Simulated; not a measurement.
# YO6In2Nb, HSE06: a self-consistent calculation at fixed positions

Program: an electronic-structure code (development build), plane waves with its own PAW datasets. The cell is a known structure type with other elements put in, at an estimated volume. It was generated, and needn't be a real material.

## Input

Lengths are in Å, energies in eV and positions fractional. Keys for the starting density, mixing and convergence are left out.

```yaml
crystal:
  lattice:
    - [0.0, 4.022131, 4.022131]
    - [4.022131, 0.0, 4.022131]
    - [4.022131, 4.022131, 0.0]
  atoms:
    - { symbol: "Y", position: [0.0, 0.0, 0.0] }
    - { symbol: O, position: [0.7335, 0.2665, 0.2665] }
    - { symbol: O, position: [0.2665, 0.7335, 0.2665] }
    - { symbol: O, position: [0.2665, 0.7335, 0.7335] }
    - { symbol: O, position: [0.7335, 0.2665, 0.7335] }
    - { symbol: O, position: [0.2665, 0.2665, 0.7335] }
    - { symbol: O, position: [0.7335, 0.7335, 0.2665] }
    - { symbol: In, position: [0.25, 0.25, 0.25] }
    - { symbol: In, position: [0.75, 0.75, 0.75] }
    - { symbol: Nb, position: [0.5, 0.5, 0.5] }
kpoints:
  mp_grid: { grid: [2, 2, 2], shift: [0, 0, 0] }
magnetization:
  spin_polarized: false
scf:
  occupations: { method: fermi_dirac }
hamiltonian:
  pseudopotentials: { kind: paw }
  xc: hse06
basis:
  ecutwfc: 420
```

## Result

The hybrid ran on the mesh above. Its free energy and density were then corrected to a 4×4×4 mesh, by adding the change that a PBE run showed between the two meshes.

- Free energy: -23015.3915 eV per cell, -2301.5392 eV per atom (its zero depends on the PAW datasets)
- Valence electrons: 86
- k-points at the start of the run: 3
- Spin: not polarised

Electrons near each atom are the smooth valence density's integral over a sphere (radii in Å: Y 1.40, O 0.95, In 1.40, Nb 1.40). The spheres may overlap, only waves up to 11 Å⁻¹ are summed, and the values aren't ionic charges.

| Atom | Electrons |
|---|---|
| Y 1 | 9.44 |
| O 2 | 5.81 |
| O 3 | 5.81 |
| O 4 | 5.81 |
| O 5 | 5.81 |
| O 6 | 5.81 |
| O 7 | 5.81 |
| In 8 | 11.04 |
| In 9 | 11.04 |
| Nb 10 | 13.10 |

Long-wave Fourier components of the smooth valence density, as its integral over the cell times exp(-iG·r), in electrons:

| h k l | d, Å | Re | Im |
|---|---|---|---|
| 0 0 1 | 4.644 | -5.04 | 0.00 |
| 0 1 0 | 4.644 | -5.04 | 0.00 |
| 1 0 0 | 4.644 | -5.04 | 0.00 |
| 1 1 1 | 4.644 | -5.04 | 0.00 |
| 0 1 1 | 4.022 | 7.87 | 0.00 |
| 1 0 1 | 4.022 | 7.87 | 0.00 |
| 1 1 0 | 4.022 | 7.87 | 0.00 |
| 0 1 -1 | 2.844 | 17.1 | 0.00 |
| 1 0 -1 | 2.844 | 17.1 | 0.00 |
| 1 1 2 | 2.844 | 17.1 | 0.00 |
| 1 2 1 | 2.844 | 17.1 | 0.00 |
| 1 -1 0 | 2.844 | 17.1 | 0.00 |
| 2 1 1 | 2.844 | 17.1 | 0.00 |
| 0 1 2 | 2.425 | -0.30 | 0.00 |

This state isn't known to be the ground state.
